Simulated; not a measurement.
# Ca2Ti2N4, r2SCAN: a self-consistent calculation at fixed positions

Program: an electronic-structure code (development build), plane waves with its own PAW datasets. The cell is strained, with displaced atoms. It was generated, and needn't be a real material.

## Input

Lengths are in Å, energies in eV and positions fractional. Keys for the starting density, mixing and convergence are left out.

```yaml
crystal:
  lattice:
    - [4.008269, 0.009364, 0.066915]
    - [0.008596, 3.538746, 0.002414]
    - [0.12822, 0.005039, 7.658917]
  atoms:
    - { symbol: Ca, position: [0.089117, 0.976464, 0.835106] }
    - { symbol: Ca, position: [0.590934, 0.494276, 0.155691] }
    - { symbol: Ti, position: [0.066466, 0.016782, 0.399427] }
    - { symbol: Ti, position: [0.599823, 0.490852, 0.574917] }
    - { symbol: "N", position: [0.602777, 0.019619, 0.471326] }
    - { symbol: "N", position: [0.078743, 0.514385, 0.516475] }
    - { symbol: "N", position: [0.16143, 0.000177, 0.171756] }
    - { symbol: "N", position: [0.640497, 0.499135, 0.846873] }
kpoints:
  mp_grid: { grid: [5, 5, 3], shift: [0.0, 0.0, 0.5] }
magnetization:
  spin_polarized: false
scf:
  occupations: { method: methfessel_paxton, width: 0.22 }
  lower_state_search: "off"
hamiltonian:
  pseudopotentials: { kind: paw }
  xc: r2scan
basis:
  ecutwfc: 500
```

## Result

- Free energy: -10203.2220 eV per cell, -1275.4027 eV per atom (its zero depends on the PAW datasets)
- Energy extrapolated to zero smearing: -10203.2223 eV per cell
- Valence electrons: 64
- k-points at the start of the run: 38
- Spin: not polarised

Electrons near each atom are the smooth valence density's integral over a sphere (radii in Å: Ca 1.40, Ti 1.40, N 1.02). The spheres may overlap, only waves up to 11 Å⁻¹ are summed, and the values aren't ionic charges.

| Atom | Electrons |
|---|---|
| Ca 1 | 8.45 |
| Ca 2 | 8.53 |
| Ti 3 | 12.26 |
| Ti 4 | 11.86 |
| N 5 | 5.13 |
| N 6 | 5.08 |
| N 7 | 4.92 |
| N 8 | 4.74 |

Long-wave Fourier components of the smooth valence density, as its integral over the cell times exp(-iG·r), in electrons:

| h k l | d, Å | Re | Im |
|---|---|---|---|
| 0 0 1 | 7.656 | -13.3 | -1.85 |
| 1 0 0 | 4.007 | 0.86 | 1.87 |
| 0 0 2 | 3.828 | 5.91 | 2.01 |
| 1 0 1 | 3.600 | -4.63 | -3.08 |
| 0 1 0 | 3.539 | -0.09 | -0.79 |
| 1 0 -1 | 3.502 | 2.09 | -0.38 |
| 0 1 1 | 3.214 | -1.33 | -3.92 |
| 0 1 -1 | 3.211 | 1.31 | 6.88 |
| 1 0 2 | 2.815 | 3.57 | 16.5 |
| 1 0 -2 | 2.723 | -6.84 | -10.4 |
| 1 1 0 | 2.659 | 18.9 | -12.5 |
| 1 -1 0 | 2.646 | 17.2 | -14.6 |
| 0 1 2 | 2.600 | -3.36 | 15.7 |
| 0 1 -2 | 2.597 | -2.88 | -17.3 |

This state isn't known to be the ground state.
